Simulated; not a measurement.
# O2F6, a composed functional: a self-consistent calculation at fixed positions

Program: an electronic-structure code (development build), plane waves with its own PAW datasets. The cell is a known structure type with other elements put in, then strained and with its atoms displaced. It was generated, and needn't be a real material.

## Input

Lengths are in Å, energies in eV and positions fractional. Keys for the starting density, mixing and convergence are left out.

```yaml
crystal:
  lattice:
    - [0.016106, 3.74097, 3.809681]
    - [3.78026, 0.015432, 3.810356]
    - [3.793564, 3.754949, 0.002127]
  atoms:
    - { symbol: O, position: [6.8e-05, 0.002389, 0.997518] }
    - { symbol: O, position: [0.501939, 0.507157, 0.496358] }
    - { symbol: F, position: [0.720337, 0.272865, 0.280641] }
    - { symbol: F, position: [0.270523, 0.727554, 0.275082] }
    - { symbol: F, position: [0.284627, 0.718696, 0.717578] }
    - { symbol: F, position: [0.721491, 0.28195, 0.7232] }
    - { symbol: F, position: [0.279553, 0.264821, 0.730467] }
    - { symbol: F, position: [0.725861, 0.731778, 0.271544] }
kpoints:
  mp_grid: { grid: [4, 4, 4], shift: [0.5, 0.0, 0.5] }
magnetization:
  spin_polarized: false
scf:
  occupations: { method: fermi_dirac, width: 0.1147 }
  lower_state_search: "off"
hamiltonian:
  pseudopotentials: { kind: paw }
  xc:
    exchange: { pbe: { weight: 1.0, kappa: 1.236, mu: 0.1827 } }
    correlation: pbesol
basis:
  ecutwfc: 420
```

## Result

- Free energy: -5951.1265 eV per cell, -743.8908 eV per atom (its zero depends on the PAW datasets)
- Energy extrapolated to zero smearing: -5950.9847 eV per cell
- Valence electrons: 54
- k-points at the start of the run: 32
- Spin: not polarised

Electrons near each atom are the smooth valence density's integral over a sphere (radii in Å: O 0.95, F 0.96). The spheres may overlap, only waves up to 11 Å⁻¹ are summed, and the values aren't ionic charges.

| Atom | Electrons |
|---|---|
| O 1 | 4.97 |
| O 2 | 5.25 |
| F 3 | 6.45 |
| F 4 | 6.45 |
| F 5 | 6.47 |
| F 6 | 6.46 |
| F 7 | 6.42 |
| F 8 | 6.44 |

Long-wave Fourier components of the smooth valence density, as its integral over the cell times exp(-iG·r), in electrons:

| h k l | d, Å | Re | Im |
|---|---|---|---|
| 1 1 1 | 4.373 | -5.43 | 0.12 |
| 0 0 1 | 4.370 | -5.84 | -0.06 |
| 0 1 0 | 4.349 | -5.28 | 0.12 |
| 1 0 0 | 4.348 | -6.25 | 0.08 |
| 1 1 0 | 3.809 | 21.1 | -0.18 |
| 0 1 1 | 3.779 | 21.5 | -0.68 |
| 1 0 1 | 3.740 | 21.2 | -0.61 |
| 1 2 1 | 2.684 | -1.85 | -1.01 |
| 1 0 -1 | 2.682 | -1.47 | 0.30 |
| 2 1 1 | 2.669 | -1.76 | -0.12 |
| 1 1 2 | 2.669 | -1.56 | -0.42 |
| 0 1 -1 | 2.668 | -1.88 | 0.01 |
| 1 -1 0 | 2.648 | -1.49 | -0.23 |
| 2 2 1 | 2.294 | 1.40 | 0.12 |

This state isn't known to be the ground state.
